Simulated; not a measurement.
# Am2O4, revPBE +U: a self-consistent calculation at fixed positions

Program: an electronic-structure code (development build), plane waves with its own PAW datasets. The cell is a known structure type with other elements put in, at an estimated volume. It was generated, and needn't be a real material.

## Input

Lengths are in Å, energies in eV and positions fractional. Keys for the starting density, mixing and convergence are left out.

```yaml
crystal:
  lattice:
    - [2.786945, 5.57389, 2.786945]
    - [2.786945, 0.0, 2.786945]
    - [-2.786945, 0.0, 2.786945]
  atoms:
    - { symbol: Am, position: [0.0, 0.0, 0.0], spin: 6.0 }
    - { symbol: Am, position: [0.5, 0.0, 0.5], spin: 6.0 }
    - { symbol: O, position: [0.25, 0.25, 0.0], spin: 0.0 }
    - { symbol: O, position: [0.75, 0.25, 0.5], spin: 0.0 }
    - { symbol: O, position: [0.25, 0.75, 0.5], spin: 0.0 }
    - { symbol: O, position: [0.75, 0.75, 0.0], spin: 0.0 }
kpoints:
  mp_grid: { grid: [3, 6, 5], shift: [0.5, 0.0, 0.0] }
magnetization:
  spin_polarized: true
scf:
  occupations: { method: gaussian, width: 0.2174 }
hamiltonian:
  pseudopotentials: { kind: paw }
  xc: revpbe
  hubbard:
    projectors: all-electron-ortho-atomic
    sites: [{ species: Am, l: f, u: 5.63, j: 0.74 }]
    double_counting: amf
basis:
  ecutwfc: 420
```

## Result

- Free energy: -33553.3369 eV per cell, -5592.2228 eV per atom (its zero depends on the PAW datasets)
- Energy extrapolated to zero smearing: -33553.2799 eV per cell
- Valence electrons: 58
- k-points at the start of the run: 46 (the crystal's symmetry wasn't imposed)
- Spin: collinear
- Total spin moment of the cell: about 0.9 μB

Electrons near each atom are the smooth valence density's integral over a sphere (radii in Å: Am 1.40, O 0.95). The spheres may overlap, only waves up to 11 Å⁻¹ are summed, and the values aren't ionic charges. The spin moments are the program's own, from other spheres that don't overlap.

| Atom | Electrons | Spin moment, μB |
|---|---|---|
| Am 1 | 14.29 | 0.08 |
| Am 2 | 14.29 | 0.08 |
| O 3 | 5.62 | 0.18 |
| O 4 | 5.62 | 0.18 |
| O 5 | 5.62 | 0.18 |
| O 6 | 5.62 | 0.18 |

Long-wave Fourier components of the smooth valence density, as the integral over the cell of the density times exp(-iG·r), in electrons:

| h k l | d, Å | Re | Im |
|---|---|---|---|
| 0 1 0 | 3.218 | 18.5 | 0.00 |
| 1 0 1 | 3.218 | 18.5 | 0.00 |
| 1 0 -1 | 3.218 | 18.5 | 0.00 |
| 2 1 0 | 3.218 | 18.5 | 0.00 |
| 1 1 -1 | 2.787 | -1.42 | 0.00 |
| 1 1 1 | 2.787 | -1.42 | 0.00 |
| 2 0 0 | 2.787 | -1.42 | 0.00 |
| 1 -1 1 | 1.971 | 20.7 | 0.00 |
| 2 2 0 | 1.971 | 20.7 | 0.00 |
| 3 1 1 | 1.971 | 20.7 | 0.00 |
| 3 1 -1 | 1.971 | 20.7 | 0.00 |
| 0 0 2 | 1.971 | 20.7 | 0.00 |
| 1 -1 -1 | 1.971 | 20.7 | 0.00 |
| 0 1 -2 | 1.681 | 6.00 | 0.00 |

This state isn't known to be the ground state. An open f shell has many self-consistent states, and a run often ends in a higher one.
